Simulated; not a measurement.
# V2In2O6, BLYP: a self-consistent calculation at fixed positions

Program: an electronic-structure code (development build), plane waves with its own PAW datasets. The cell is a known structure type with other elements put in, at an estimated volume. It was generated, and needn't be a real material.

## Input

Lengths are in Å, energies in eV and positions fractional. Keys for the starting density, mixing and convergence are left out.

```yaml
crystal:
  lattice:
    - [5.63021, 0.0, 0.0]
    - [2.815105, -5.33013, 0.0]
    - [0.0, 0.0, -5.574876]
  atoms:
    - { symbol: V, position: [0.3263, 0.3474, 0.0] }
    - { symbol: V, position: [0.6737, 0.6526, 0.0] }
    - { symbol: In, position: [0.1887, 0.6226, 0.5] }
    - { symbol: In, position: [0.8113, 0.3774, 0.5] }
    - { symbol: O, position: [0.5, 0.5, 0.752] }
    - { symbol: O, position: [0.0, 0.5, 0.248] }
    - { symbol: O, position: [0.5, 0.5, 0.248] }
    - { symbol: O, position: [0.0, 0.5, 0.752] }
    - { symbol: O, position: [0.0, 0.0, 0.5] }
    - { symbol: O, position: [0.5, 0.0, 0.0] }
kpoints:
  mp_grid: { grid: [4, 4, 3], shift: [0.0, 0.0, 0.5] }
magnetization:
  spin_polarized: false
scf:
  occupations: { method: fermi_dirac, width: 0.0718 }
  lower_state_search: "off"
hamiltonian:
  pseudopotentials: { kind: paw }
  xc: blyp
basis:
  ecutwfc: 420
```

## Result

- Free energy: -20482.3759 eV per cell, -2048.2376 eV per atom (its zero depends on the PAW datasets)
- Energy extrapolated to zero smearing: -20482.2543 eV per cell
- Valence electrons: 88
- k-points at the start of the run: 14
- Spin: not polarised

Electrons near each atom are the smooth valence density's integral over a sphere (radii in Å: V 1.40, In 1.40, O 0.95). The spheres may overlap, only waves up to 11 Å⁻¹ are summed, and the values aren't ionic charges.

| Atom | Electrons |
|---|---|
| V 1 | 12.35 |
| V 2 | 12.35 |
| In 3 | 11.87 |
| In 4 | 11.87 |
| O 5 | 5.72 |
| O 6 | 5.72 |
| O 7 | 5.72 |
| O 8 | 5.72 |
| O 9 | 5.66 |
| O 10 | 5.65 |

Long-wave Fourier components of the smooth valence density, as its integral over the cell times exp(-iG·r), in electrons:

| h k l | d, Å | Re | Im |
|---|---|---|---|
| 0 0 1 | 5.575 | 0.86 | 0.00 |
| 0 1 0 | 5.330 | -38.2 | 0.00 |
| 1 0 0 | 4.979 | -1.96 | 0.00 |
| 1 1 0 | 4.979 | -1.96 | 0.00 |
| 0 1 1 | 3.853 | 1.50 | 0.00 |
| 0 1 -1 | 3.853 | 1.50 | 0.00 |
| 1 0 1 | 3.713 | -25.4 | 0.00 |
| 1 0 -1 | 3.713 | -25.4 | 0.00 |
| 1 1 1 | 3.713 | -25.4 | 0.00 |
| 1 1 -1 | 3.713 | -25.4 | 0.00 |
| 1 2 0 | 3.005 | 2.83 | 0.00 |
| 1 -1 0 | 3.005 | 2.83 | 0.00 |
| 2 1 0 | 2.815 | 21.1 | 0.00 |
| 0 0 2 | 2.787 | 20.9 | 0.00 |

This state isn't known to be the ground state.
